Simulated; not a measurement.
# PtO6Y, a composed functional: a self-consistent calculation at fixed positions

Program: an electronic-structure code (development build), plane waves with its own PAW datasets. The cell is a known structure type with other elements put in, at an estimated volume. It was generated, and needn't be a real material.

## Input

Lengths are in Å, energies in eV and positions fractional. Keys for the starting density, mixing and convergence are left out.

```yaml
crystal:
  lattice:
    - [4.928831, 0.0, 0.0]
    - [-2.464415, 4.268499, 0.0]
    - [-2.464415, 1.422833, 4.634107]
  atoms:
    - { symbol: Pt, position: [0.0, 0.0, 0.0] }
    - { symbol: O, position: [0.245, 0.095, 0.79] }
    - { symbol: O, position: [0.905, 0.36, 0.79] }
    - { symbol: O, position: [0.64, 0.755, 0.79] }
    - { symbol: O, position: [0.755, 0.905, 0.21] }
    - { symbol: O, position: [0.095, 0.64, 0.21] }
    - { symbol: O, position: [0.36, 0.245, 0.21] }
    - { symbol: "Y", position: [0.5, 0.5, 0.5] }
kpoints:
  mp_grid: { grid: [5, 5, 4], shift: [0.5, 0.5, 0.0] }
magnetization:
  spin_polarized: false
scf:
  occupations: { method: gaussian, width: 0.0173 }
  lower_state_search: "off"
hamiltonian:
  pseudopotentials: { kind: paw }
  xc: { exchange: { slater: 0.16, b88: 0.84 }, correlation: pbe }
basis:
  ecutwfc: 420
```

## Result

- Free energy: -19715.5310 eV per cell, -2464.4414 eV per atom (its zero depends on the PAW datasets)
- Energy extrapolated to zero smearing: -19715.5305 eV per cell
- Valence electrons: 65
- k-points at the start of the run: 51
- Spin: not polarised

Electrons near each atom are the smooth valence density's integral over a sphere (radii in Å: Pt 1.40, O 0.95, Y 1.40). The spheres may overlap, only waves up to 11 Å⁻¹ are summed, and the values aren't ionic charges.

| Atom | Electrons |
|---|---|
| Pt 1 | 19.52 |
| O 2 | 5.74 |
| O 3 | 5.74 |
| O 4 | 5.74 |
| O 5 | 5.74 |
| O 6 | 5.74 |
| O 7 | 5.74 |
| Y 8 | 9.47 |

Long-wave Fourier components of the smooth valence density, as its integral over the cell times exp(-iG·r), in electrons:

| h k l | d, Å | Re | Im |
|---|---|---|---|
| 0 0 1 | 4.634 | 14.1 | 0.00 |
| 0 1 0 | 4.080 | 8.14 | 0.00 |
| 1 0 0 | 4.080 | 8.15 | 0.00 |
| 1 -1 -1 | 4.080 | 8.15 | 0.00 |
| 1 -1 0 | 3.637 | 22.1 | 0.00 |
| 0 1 1 | 3.637 | 22.1 | 0.00 |
| 1 0 -1 | 3.637 | 22.1 | 0.00 |
| 0 1 -1 | 2.695 | 11.8 | 0.00 |
| 1 0 1 | 2.695 | 11.8 | 0.00 |
| 1 -1 -2 | 2.695 | 11.8 | 0.00 |
| 2 -1 -1 | 2.464 | 1.88 | 0.00 |
| 1 1 0 | 2.464 | 1.88 | 0.00 |
| 1 -2 -1 | 2.464 | 1.88 | 0.00 |
| 1 -1 1 | 2.330 | 3.85 | 0.00 |

This state isn't known to be the ground state.
